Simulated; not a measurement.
# ZnI2, revPBE0: a self-consistent calculation at fixed positions

Program: an electronic-structure code (development build), plane waves with its own PAW datasets. The system is an isolated atom, molecule or cluster in a periodic box.

## Input

Lengths are in Å, energies in eV and positions fractional. Keys for the starting density, mixing and convergence are left out.

```yaml
crystal:
  lattice:
    - [15.691595, 0.0, 0.0]
    - [0.0, 15.691595, 0.0]
    - [0.0, 0.0, 15.691595]
  atoms:
    - { symbol: Zn, position: [0.5, 0.5, 0.5] }
    - { symbol: I, position: [0.5, 0.5, 0.659668703] }
    - { symbol: I, position: [0.5, 0.5, 0.340331297] }
kpoints:
  mp_grid: { grid: [1, 1, 1], shift: [0, 0, 0] }
magnetization:
  spin_polarized: false
scf:
  occupations: { method: cold, width: 0.0826 }
hamiltonian:
  pseudopotentials: { kind: paw }
  xc: revpbe0
basis:
  ecutwfc: 420
```

## Result

- Free energy: -18366.6074 eV per cell, -6122.2025 eV per atom (its zero depends on the PAW datasets)
- Valence electrons: 46
- k-points at the start of the run: 1
- Spin: not polarised

Electrons near each atom are the smooth valence density's integral over a sphere (radii in Å: Zn 1.40, I 1.40). The spheres may overlap, only waves up to 11 Å⁻¹ are summed, and the values aren't ionic charges.

| Atom | Electrons |
|---|---|
| Zn 1 | 11.00 |
| I 2 | 15.09 |
| I 3 | 15.09 |

Long-wave Fourier components of the smooth valence density, as its integral over the cell times exp(-iG·r), in electrons:

| h k l | d, Å | Re | Im |
|---|---|---|---|
| 0 0 1 | 15.692 | -29.6 | 0.00 |
| 0 1 0 | 15.692 | -45.0 | 0.00 |
| 1 0 0 | 15.692 | -45.0 | 0.00 |
| 0 1 1 | 11.096 | 29.0 | 0.00 |
| 0 1 -1 | 11.096 | 29.0 | 0.00 |
| 1 0 1 | 11.096 | 29.0 | 0.00 |
| 1 0 -1 | 11.096 | 29.0 | 0.00 |
| 1 1 0 | 11.096 | 44.0 | 0.00 |
| 1 -1 0 | 11.096 | 44.0 | 0.00 |
| 1 1 1 | 9.059 | -28.4 | 0.00 |
| 1 1 -1 | 9.059 | -28.4 | 0.00 |
| 1 -1 1 | 9.059 | -28.4 | 0.00 |
| 1 -1 -1 | 9.059 | -28.4 | 0.00 |
| 0 0 2 | 7.846 | -2.27 | 0.00 |

This state isn't known to be the ground state.
